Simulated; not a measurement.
# NH3, revPBE: a self-consistent calculation at fixed positions

Program: an electronic-structure code (development build), plane waves with its own PAW datasets. The system is an isolated atom, molecule or cluster in a periodic box.

## Input

Lengths are in Å, energies in eV and positions fractional. Keys for the starting density, mixing and convergence are left out.

```yaml
crystal:
  lattice:
    - [11.870086, 0.0, 0.0]
    - [0.0, 12.684411, 0.0]
    - [0.0, 0.0, 12.674101]
  atoms:
    - { symbol: "N", position: [0.472744788, 0.488455726, 0.515747032] }
    - { symbol: H, position: [0.527255212, 0.442395095, 0.557245005] }
    - { symbol: H, position: [0.473453723, 0.448712049, 0.442754995] }
    - { symbol: H, position: [0.511487503, 0.557604905, 0.502688976] }
kpoints:
  mp_grid: { grid: [1, 1, 1], shift: [0.0, 0.0, 0.0] }
magnetization:
  spin_polarized: false
scf:
  occupations: { method: fermi_dirac }
  lower_state_search: "off"
hamiltonian:
  pseudopotentials: { kind: paw }
  xc: revpbe
basis:
  ecutwfc: 420
```

## Result

- Free energy: -434.1407 eV per cell, -108.5352 eV per atom (its zero depends on the PAW datasets)
- Energy extrapolated to zero smearing: -434.1407 eV per cell
- Valence electrons: 8
- k-points at the start of the run: 1
- Spin: not polarised

Electrons near each atom are the smooth valence density's integral over a sphere (radii in Å: N 1.02, H 0.66). The spheres may overlap, only waves up to 11 Å⁻¹ are summed, and the values aren't ionic charges.

| Atom | Electrons |
|---|---|
| N 1 | 5.41 |
| H 2 | 0.97 |
| H 3 | 0.91 |
| H 4 | 0.99 |

Long-wave Fourier components of the smooth valence density, as its integral over the cell times exp(-iG·r), in electrons:

| h k l | d, Å | Re | Im |
|---|---|---|---|
| 0 1 0 | 12.684 | -7.65 | -0.64 |
| 0 0 1 | 12.674 | -7.67 | 0.56 |
| 1 0 0 | 11.870 | -7.63 | -0.90 |
| 0 1 1 | 8.966 | 7.38 | 0.05 |
| 0 1 -1 | 8.966 | 7.30 | 1.14 |
| 1 1 0 | 8.667 | 7.23 | 1.49 |
| 1 -1 0 | 8.667 | 7.38 | 0.26 |
| 1 0 1 | 8.664 | 7.35 | 0.33 |
| 1 0 -1 | 8.664 | 7.29 | 1.39 |
| 1 1 1 | 7.154 | -7.00 | -0.88 |
| 1 1 -1 | 7.154 | -6.86 | -1.94 |
| 1 -1 1 | 7.154 | -7.07 | 0.22 |
| 1 -1 -1 | 7.154 | -7.09 | -0.77 |
| 0 2 0 | 6.342 | 6.70 | 1.17 |

This state isn't known to be the ground state.
